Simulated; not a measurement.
# B10Ag5Na4H4, r2SCAN: a self-consistent calculation at fixed positions

Program: an electronic-structure code (development build), plane waves with its own PAW datasets. The cell is a stack of two films. It was generated, and needn't be a real material.

## Input

Lengths are in Å, energies in eV and positions fractional. Keys for the starting density, mixing and convergence are left out.

```yaml
crystal:
  lattice:
    - [3.88112, 0.043226, 0.012152]
    - [1.322148, -2.840155, 0.017021]
    - [0.066455, -0.094636, 21.336975]
  atoms:
    - { symbol: B, position: [0.655615, 0.031917, 0.069068] }
    - { symbol: B, position: [0.027187, 0.341551, 0.173714] }
    - { symbol: B, position: [0.431758, 0.651628, 0.270484] }
    - { symbol: B, position: [0.854097, 0.916303, 0.378065] }
    - { symbol: B, position: [0.201516, 0.249063, 0.480209] }
    - { symbol: B, position: [0.506381, 0.604189, 0.033683] }
    - { symbol: B, position: [0.922485, 0.917744, 0.138047] }
    - { symbol: B, position: [0.309925, 0.154003, 0.23893] }
    - { symbol: B, position: [0.669524, 0.541403, 0.342173] }
    - { symbol: B, position: [0.092954, 0.79074, 0.445531] }
    - { symbol: Ag, position: [0.106271, 0.289559, 0.05315] }
    - { symbol: Ag, position: [0.458758, 0.634751, 0.15105] }
    - { symbol: Ag, position: [0.845317, 0.922262, 0.254193] }
    - { symbol: Ag, position: [0.277464, 0.222601, 0.358104] }
    - { symbol: Ag, position: [0.642489, 0.542468, 0.461334] }
    - { symbol: Na, position: [0.395921, 0.394375, 0.607848] }
    - { symbol: Na, position: [0.756623, 0.717349, 0.726103] }
    - { symbol: Na, position: [0.092001, 0.044883, 0.84156] }
    - { symbol: Na, position: [0.396116, 0.399011, 0.963564] }
    - { symbol: H, position: [0.717319, 0.731324, 0.548262] }
    - { symbol: H, position: [0.085703, 0.015584, 0.665651] }
    - { symbol: H, position: [0.403705, 0.392805, 0.785118] }
    - { symbol: H, position: [0.720673, 0.734354, 0.90613] }
kpoints:
  mp_grid: { grid: [5, 6, 1], shift: [0.0, 0.5, 0.0] }
magnetization:
  spin_polarized: false
scf:
  occupations: { method: fermi_dirac }
  lower_state_search: "off"
hamiltonian:
  pseudopotentials: { kind: paw }
  xc: r2scan
basis:
  ecutwfc: 500
```

## Result

- Free energy: -45580.4884 eV per cell, -1981.7604 eV per atom (its zero depends on the PAW datasets)
- Energy extrapolated to zero smearing: -45580.4039 eV per cell
- Valence electrons: 165
- k-points at the start of the run: 15
- Spin: not polarised

Electrons near each atom are the smooth valence density's integral over a sphere (radii in Å: B 1.15, Ag 1.40, Na 1.40, H 0.66). The spheres may overlap, only waves up to 11 Å⁻¹ are summed, and the values aren't ionic charges.

| Atom | Electrons |
|---|---|
| B 1 | 3.53 |
| B 2 | 3.60 |
| B 3 | 3.67 |
| B 4 | 3.49 |
| B 5 | 3.11 |
| B 6 | 3.34 |
| B 7 | 3.69 |
| B 8 | 3.78 |
| B 9 | 3.47 |
| B 10 | 3.64 |
| Ag 11 | 19.01 |
| Ag 12 | 19.07 |
| Ag 13 | 19.06 |
| Ag 14 | 19.00 |
| Ag 15 | 18.93 |
| Na 16 | 8.30 |
| Na 17 | 8.27 |
| Na 18 | 8.28 |
| Na 19 | 9.02 |
| H 20 | 0.59 |
| H 21 | 0.64 |
| H 22 | 0.64 |
| H 23 | 0.62 |

Long-wave Fourier components of the smooth valence density, as its integral over the cell times exp(-iG·r), in electrons:

| h k l | d, Å | Re | Im |
|---|---|---|---|
| 0 0 1 | 21.336 | 2.21 | -51.3 |
| 0 0 2 | 10.668 | 0.85 | -0.85 |
| 0 0 3 | 7.112 | 0.77 | -20.0 |
| 0 0 4 | 5.334 | 1.16 | 0.77 |
| 0 0 5 | 4.267 | 1.98 | -14.4 |
| 0 0 6 | 3.556 | 1.61 | 3.98 |
| 1 0 0 | 3.537 | -10.6 | -8.26 |
| 1 0 1 | 3.490 | 9.03 | -10.4 |
| 1 0 -1 | 3.488 | 12.7 | -17.3 |
| 1 0 2 | 3.359 | -8.41 | -5.42 |
| 1 0 -2 | 3.355 | -11.6 | -18.6 |
| 1 0 3 | 3.169 | 2.90 | -15.7 |
| 1 0 -3 | 3.164 | 8.54 | -13.5 |
| 0 0 7 | 3.048 | 2.93 | -14.1 |

This state isn't known to be the ground state.
